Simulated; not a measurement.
# SnVFe2, a composed functional: a self-consistent calculation at fixed positions

Program: an electronic-structure code (development build), plane waves with its own PAW datasets. The cell is strained, with displaced atoms. It was generated, and needn't be a real material.

## Input

Lengths are in Å, energies in eV and positions fractional. Keys for the starting density, mixing and convergence are left out.

```yaml
crystal:
  lattice:
    - [0.110264, 3.191104, 2.894158]
    - [3.015532, 0.130722, 2.873701]
    - [2.987597, 3.142711, 0.158657]
  atoms:
    - { symbol: Sn, position: [0.051892, 0.040382, 0.956414] }
    - { symbol: V, position: [0.522691, 0.443292, 0.523571] }
    - { symbol: Fe, position: [0.184789, 0.32463, 0.200508] }
    - { symbol: Fe, position: [0.726248, 0.797681, 0.679094] }
kpoints:
  mp_grid: { grid: [5, 5, 5], shift: [0.0, 0.5, 0.0] }
magnetization:
  spin_polarized: false
scf:
  occupations: { method: fermi_dirac }
  lower_state_search: "off"
hamiltonian:
  pseudopotentials: { kind: paw }
  xc:
    exchange: { pbe: { weight: 1.0, kappa: 0.715, mu: 0.2431 } }
    correlation: pbesol
basis:
  ecutwfc: 420
```

## Result

- Free energy: -17955.3818 eV per cell, -4488.8454 eV per atom (its zero depends on the PAW datasets)
- Energy extrapolated to zero smearing: -17955.3143 eV per cell
- Valence electrons: 59
- k-points at the start of the run: 63
- Spin: not polarised

Electrons near each atom are the smooth valence density's integral over a sphere (radii in Å: Sn 1.40, V 1.40, Fe 1.40). The spheres may overlap, only waves up to 11 Å⁻¹ are summed, and the values aren't ionic charges.

| Atom | Electrons |
|---|---|
| Sn 1 | 13.04 |
| V 2 | 12.85 |
| Fe 3 | 16.38 |
| Fe 4 | 16.43 |

Long-wave Fourier components of the smooth valence density, as the integral over the cell of the density times exp(-iG·r), in electrons:

| h k l | d, Å | Re | Im |
|---|---|---|---|
| 1 1 1 | 3.554 | 0.09 | -3.29 |
| 1 0 0 | 3.378 | 2.62 | -0.70 |
| 0 1 0 | 3.355 | -1.72 | -4.66 |
| 0 0 1 | 3.301 | -1.86 | 3.15 |
| 1 0 1 | 3.096 | -1.88 | -17.4 |
| 0 1 1 | 2.943 | -6.43 | 2.04 |
| 1 1 0 | 2.799 | -7.80 | -0.18 |
| 1 1 2 | 2.160 | 26.2 | 10.2 |
| 2 1 1 | 2.141 | 25.8 | 5.56 |
| 1 -1 0 | 2.107 | 24.4 | 7.36 |
| 1 2 1 | 2.077 | 27.3 | -2.39 |
| 0 1 -1 | 2.017 | 21.7 | -11.6 |
| 1 0 -1 | 1.982 | 26.0 | -4.46 |
| 2 1 2 | 1.896 | -0.31 | 0.08 |

This state isn't known to be the ground state. Spin polarisation was switched off, and a magnetic state may lie much lower.
